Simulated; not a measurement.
# ZnCs2Cl6, LDA with spin-orbit coupling: a self-consistent calculation at fixed positions

Program: an electronic-structure code (development build), plane waves with its own PAW datasets. The cell is a known structure type with other elements put in, then strained and with its atoms displaced. It was generated, and needn't be a real material.

## Input

Lengths are in Å, energies in eV and positions fractional. Keys for the starting density, mixing and convergence are left out.

```yaml
crystal:
  lattice:
    - [0.005646, 4.88703, 4.884986]
    - [4.889857, 0.004806, 4.885827]
    - [4.889794, 4.887808, 0.004869]
  atoms:
    - { symbol: Zn, position: [0.00462, 0.987097, 0.001177] }
    - { symbol: Cs, position: [0.24743, 0.263809, 0.224017] }
    - { symbol: Cs, position: [0.737778, 0.740626, 0.761666] }
    - { symbol: Cl, position: [0.766599, 0.248444, 0.231473] }
    - { symbol: Cl, position: [0.20723, 0.781034, 0.237094] }
    - { symbol: Cl, position: [0.224188, 0.789363, 0.753681] }
    - { symbol: Cl, position: [0.765511, 0.260219, 0.750903] }
    - { symbol: Cl, position: [0.205533, 0.234525, 0.759134] }
    - { symbol: Cl, position: [0.728896, 0.758646, 0.263074] }
kpoints:
  mp_grid: { grid: [3, 3, 3], shift: [0.5, 0.5, 0.5] }
magnetization:
  noncollinear: true
  spin_orbit: true
scf:
  occupations: { method: fermi_dirac }
hamiltonian:
  pseudopotentials: { kind: paw_fr }
  xc: lda
basis:
  ecutwfc: 420
```

## Result

- Free energy: -20538.7211 eV per cell, -2282.0801 eV per atom (its zero depends on the PAW datasets)
- Energy extrapolated to zero smearing: -20538.5484 eV per cell
- Valence electrons: 72
- k-points at the start of the run: 14
- Spin: spinor wavefunctions, with every site's spin moment under 0.01 μB

Electrons near each atom are the smooth valence density's integral over a sphere (radii in Å: Zn 1.40, Cs 1.40, Cl 1.28). The spheres may overlap, only waves up to 11 Å⁻¹ are summed, and the values aren't ionic charges.

| Atom | Electrons |
|---|---|
| Zn 1 | 11.89 |
| Cs 2 | 6.69 |
| Cs 3 | 6.69 |
| Cl 4 | 6.10 |
| Cl 5 | 6.20 |
| Cl 6 | 6.18 |
| Cl 7 | 6.10 |
| Cl 8 | 6.17 |
| Cl 9 | 6.09 |

Long-wave Fourier components of the smooth valence density, as its integral over the cell times exp(-iG·r), in electrons:

| h k l | d, Å | Re | Im |
|---|---|---|---|
| 1 1 1 | 5.647 | 14.8 | 0.70 |
| 0 1 0 | 5.639 | 12.6 | 0.64 |
| 0 0 1 | 5.639 | 13.2 | 0.03 |
| 1 0 0 | 5.638 | 14.6 | 0.09 |
| 0 1 1 | 4.887 | 9.60 | -0.34 |
| 1 0 1 | 4.885 | 9.74 | -0.45 |
| 1 1 0 | 4.883 | 9.81 | -3.69 |
| 1 1 2 | 3.457 | 8.26 | 1.69 |
| 1 2 1 | 3.456 | 8.70 | 0.39 |
| 2 1 1 | 3.455 | 9.48 | -2.54 |
| 1 -1 0 | 3.453 | 8.88 | -1.93 |
| 1 0 -1 | 3.452 | 8.60 | -1.92 |
| 0 1 -1 | 3.452 | 8.18 | -0.38 |
| 1 2 2 | 2.949 | 9.37 | 1.27 |

This state isn't known to be the ground state.
